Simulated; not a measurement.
# Os3S3I3, PBE: a self-consistent calculation at fixed positions

Program: an electronic-structure code (development build), plane waves with its own PAW datasets. The cell is a known structure type with other elements put in, then strained and with its atoms displaced. It was generated, and needn't be a real material.

## Input

Lengths are in Å, energies in eV and positions fractional. Keys for the starting density, mixing and convergence are left out.

```yaml
crystal:
  lattice:
    - [5.045418, 8.822086, 0.079939]
    - [-5.118326, 8.86418, -0.052171]
    - [0.051419, 0.00624, 3.92728]
  atoms:
    - { symbol: Os, position: [0.810329, 0.368751, 0.485049], spin: 2.0 }
    - { symbol: Os, position: [0.370027, 0.833861, 0.525375], spin: -2.0 }
    - { symbol: Os, position: [0.790171, 0.833232, 0.519421], spin: 2.0 }
    - { symbol: S, position: [0.17357, 0.187965, 0.507239] }
    - { symbol: S, position: [0.180965, 0.635158, 0.500697] }
    - { symbol: S, position: [0.63298, 0.172118, 0.55507] }
    - { symbol: I, position: [0.5265, 0.975941, 0.005354] }
    - { symbol: I, position: [0.978238, 0.508965, 0.029706] }
    - { symbol: I, position: [0.502774, 0.51302, 0.006096] }
kpoints:
  mp_grid: { grid: [2, 2, 5], shift: [0.5, 0.5, 0.5] }
magnetization:
  spin_polarized: true
  magnetic_field: 10.98
scf:
  occupations: { method: fermi_dirac }
hamiltonian:
  pseudopotentials: { kind: paw }
  xc: pbe
basis:
  ecutwfc: 420
```

## Result

- Free energy: -59377.2928 eV per cell, -6597.4770 eV per atom (its zero depends on the PAW datasets)
- Energy extrapolated to zero smearing: -59377.0698 eV per cell
- Valence electrons: 117
- k-points at the start of the run: 10
- Spin: collinear
- Total spin moment of the cell: about 2.3 μB

Electrons near each atom are the smooth valence density's integral over a sphere (radii in Å: Os 1.40, S 1.32, I 1.40). The spheres may overlap, only waves up to 11 Å⁻¹ are summed, and the values aren't ionic charges. The spin moments are the program's own, from other spheres that don't overlap.

| Atom | Electrons | Spin moment, μB |
|---|---|---|
| Os 1 | 13.97 | 3.04 |
| Os 2 | 13.98 | -3.04 |
| Os 3 | 14.05 | 2.65 |
| S 4 | 4.84 | -0.37 |
| S 5 | 4.81 | -0.73 |
| S 6 | 4.86 | 0.36 |
| I 7 | 14.89 | 0.03 |
| I 8 | 14.87 | 0.08 |
| I 9 | 14.87 | -0.03 |

Long-wave Fourier components of the smooth valence density, as its integral over the cell times exp(-iG·r), in electrons:

| h k l | d, Å | Re | Im |
|---|---|---|---|
| 1 1 0 | 8.843 | -15.2 | -13.7 |
| 0 1 0 | 8.842 | -10.1 | 13.4 |
| 1 0 0 | 8.779 | -15.4 | 16.5 |
| 1 2 0 | 5.118 | -29.5 | -1.04 |
| 2 1 0 | 5.081 | -27.2 | -4.53 |
| 1 -1 0 | 5.080 | -28.9 | 4.85 |
| 2 2 0 | 4.421 | 14.6 | -18.9 |
| 0 2 0 | 4.421 | 19.5 | 22.6 |
| 2 0 0 | 4.389 | 12.3 | 14.1 |
| 0 0 1 | 3.926 | -7.52 | 0.36 |
| 1 0 1 | 3.617 | -11.3 | -8.05 |
| 0 1 -1 | 3.617 | -13.4 | -8.55 |
| 1 1 1 | 3.593 | -12.9 | 8.11 |
| 1 1 -1 | 3.584 | -10.2 | 5.09 |

This state isn't known to be the ground state.
